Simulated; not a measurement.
# Nd2Ga4, PBE: a self-consistent calculation at fixed positions

Program: an electronic-structure code (development build), plane waves with its own PAW datasets. The cell is a known structure type with other elements put in, then strained and with its atoms displaced. It was generated, and needn't be a real material.

## Input

Lengths are in Å, energies in eV and positions fractional. Keys for the starting density, mixing and convergence are left out.

```yaml
crystal:
  lattice:
    - [4.039897, 0.011206, -0.012466]
    - [1.997913, -7.905856, 0.004119]
    - [0.01204, 0.005085, -3.887021]
  atoms:
    - { symbol: Nd, position: [0.099623, 0.799202, 0.744076], spin: 3.0 }
    - { symbol: Nd, position: [0.92423, 0.209159, 0.235918], spin: 3.0 }
    - { symbol: Ga, position: [0.748928, 0.504785, 0.735735] }
    - { symbol: Ga, position: [0.249802, 0.497509, 0.253911] }
    - { symbol: Ga, position: [0.455284, 0.093892, 0.73546] }
    - { symbol: Ga, position: [0.561813, 0.894913, 0.249364] }
kpoints:
  mp_grid: { grid: [5, 3, 5], shift: [0.0, 0.5, 0.5] }
magnetization:
  spin_polarized: true
scf:
  occupations: { method: fermi_dirac, width: 0.0892 }
hamiltonian:
  pseudopotentials: { kind: paw }
  xc: pbe
basis:
  ecutwfc: 420
```

## Result

- Free energy: -29794.9490 eV per cell, -4965.8248 eV per atom (its zero depends on the PAW datasets)
- Energy extrapolated to zero smearing: -29794.8072 eV per cell
- Valence electrons: 80
- k-points at the start of the run: 38
- Spin: collinear
- Total spin moment of the cell: about 7.6 μB

Electrons near each atom are the smooth valence density's integral over a sphere (radii in Å: Nd 1.40, Ga 1.40). The spheres may overlap, only waves up to 11 Å⁻¹ are summed, and the values aren't ionic charges. The spin moments are the program's own, from other spheres that don't overlap.

| Atom | Electrons | Spin moment, μB |
|---|---|---|
| Nd 1 | 11.68 | 3.20 |
| Nd 2 | 11.68 | 3.22 |
| Ga 3 | 11.97 | 0.08 |
| Ga 4 | 11.99 | 0.08 |
| Ga 5 | 12.33 | 0.02 |
| Ga 6 | 12.33 | 0.02 |

Long-wave Fourier components of the smooth valence density, as its integral over the cell times exp(-iG·r), in electrons:

| h k l | d, Å | Re | Im |
|---|---|---|---|
| 0 1 0 | 7.911 | 2.33 | 0.70 |
| 0 2 0 | 3.956 | 12.4 | 0.96 |
| 1 0 0 | 3.919 | -4.81 | -0.07 |
| 1 1 0 | 3.909 | -7.45 | -0.94 |
| 0 0 1 | 3.887 | -1.65 | -0.04 |
| 0 1 -1 | 3.492 | 4.34 | -1.27 |
| 0 1 1 | 3.485 | -3.34 | 0.39 |
| 1 -1 0 | 3.216 | -14.0 | 1.15 |
| 1 2 0 | 3.199 | -16.7 | 0.58 |
| 0 2 -1 | 2.776 | -12.4 | -1.00 |
| 1 0 1 | 2.769 | -4.41 | -0.76 |
| 0 2 1 | 2.769 | 9.32 | 1.84 |
| 1 1 1 | 2.764 | 5.36 | 0.67 |
| 1 0 -1 | 2.751 | 6.42 | 0.84 |

This state isn't known to be the ground state. An open f shell has many self-consistent states, and a run often ends in a higher one.
